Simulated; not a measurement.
# Ag4Ca2, PBE: a self-consistent calculation at fixed positions

Program: an electronic-structure code (development build), plane waves with its own PAW datasets. The cell matches entry 2310070 of the Crystallography Open Database, at 0.972 times its volume per atom.

## Input

Lengths are in Å, energies in eV and positions fractional. Keys for the starting density, mixing and convergence are left out.

```yaml
crystal:
  lattice:
    - [0.0, 4.635461, 0.0]
    - [3.595454, -2.317731, 4.031266]
    - [3.595454, 2.317731, -4.031266]
  atoms:
    - { symbol: Ag, position: [0.33, 0.28, 0.12] }
    - { symbol: Ag, position: [0.33, 0.88, 0.72] }
    - { symbol: Ag, position: [0.67, 0.12, 0.28] }
    - { symbol: Ag, position: [0.67, 0.72, 0.88] }
    - { symbol: Ca, position: [0.895, 0.645, 0.355] }
    - { symbol: Ca, position: [0.105, 0.355, 0.645] }
kpoints:
  mp_grid: { grid: [5, 4, 4], shift: [0.0, 0.5, 0.5] }
magnetization:
  spin_polarized: false
scf:
  occupations: { method: fermi_dirac }
  lower_state_search: "off"
hamiltonian:
  pseudopotentials: { kind: paw }
  xc: pbe
basis:
  ecutwfc: 420
```

## Result

- Free energy: -33996.6335 eV per cell, -5666.1056 eV per atom (its zero depends on the PAW datasets)
- Energy extrapolated to zero smearing: -33996.5909 eV per cell
- Valence electrons: 96
- k-points at the start of the run: 26
- Spin: not polarised

Electrons near each atom are the smooth valence density's integral over a sphere (radii in Å: Ag 1.40, Ca 1.40). The spheres may overlap, only waves up to 11 Å⁻¹ are summed, and the values aren't ionic charges.

| Atom | Electrons |
|---|---|
| Ag 1 | 18.15 |
| Ag 2 | 18.15 |
| Ag 3 | 18.15 |
| Ag 4 | 18.15 |
| Ca 5 | 8.48 |
| Ca 6 | 8.48 |

Long-wave Fourier components of the smooth valence density, as its integral over the cell times exp(-iG·r), in electrons:

| h k l | d, Å | Re | Im |
|---|---|---|---|
| 0 0 1 | 5.367 | 8.16 | 0.00 |
| 0 1 0 | 5.367 | 8.16 | 0.00 |
| 0 1 -1 | 4.031 | 28.8 | 0.00 |
| 1 0 0 | 4.019 | -18.0 | 0.00 |
| 1 -1 1 | 4.019 | 18.0 | 0.00 |
| 0 1 1 | 3.595 | -33.2 | 0.00 |
| 1 -2 1 | 2.801 | 22.6 | 0.00 |
| 1 0 -1 | 2.801 | -22.6 | 0.00 |
| 1 1 0 | 2.801 | -22.6 | 0.00 |
| 1 -1 2 | 2.801 | 22.6 | 0.00 |
| 0 0 2 | 2.683 | -22.6 | 0.00 |
| 0 2 0 | 2.683 | -22.6 | 0.00 |
| 1 1 1 | 2.679 | 26.0 | 0.00 |
| 1 -2 0 | 2.679 | -26.0 | 0.00 |

This state isn't known to be the ground state.
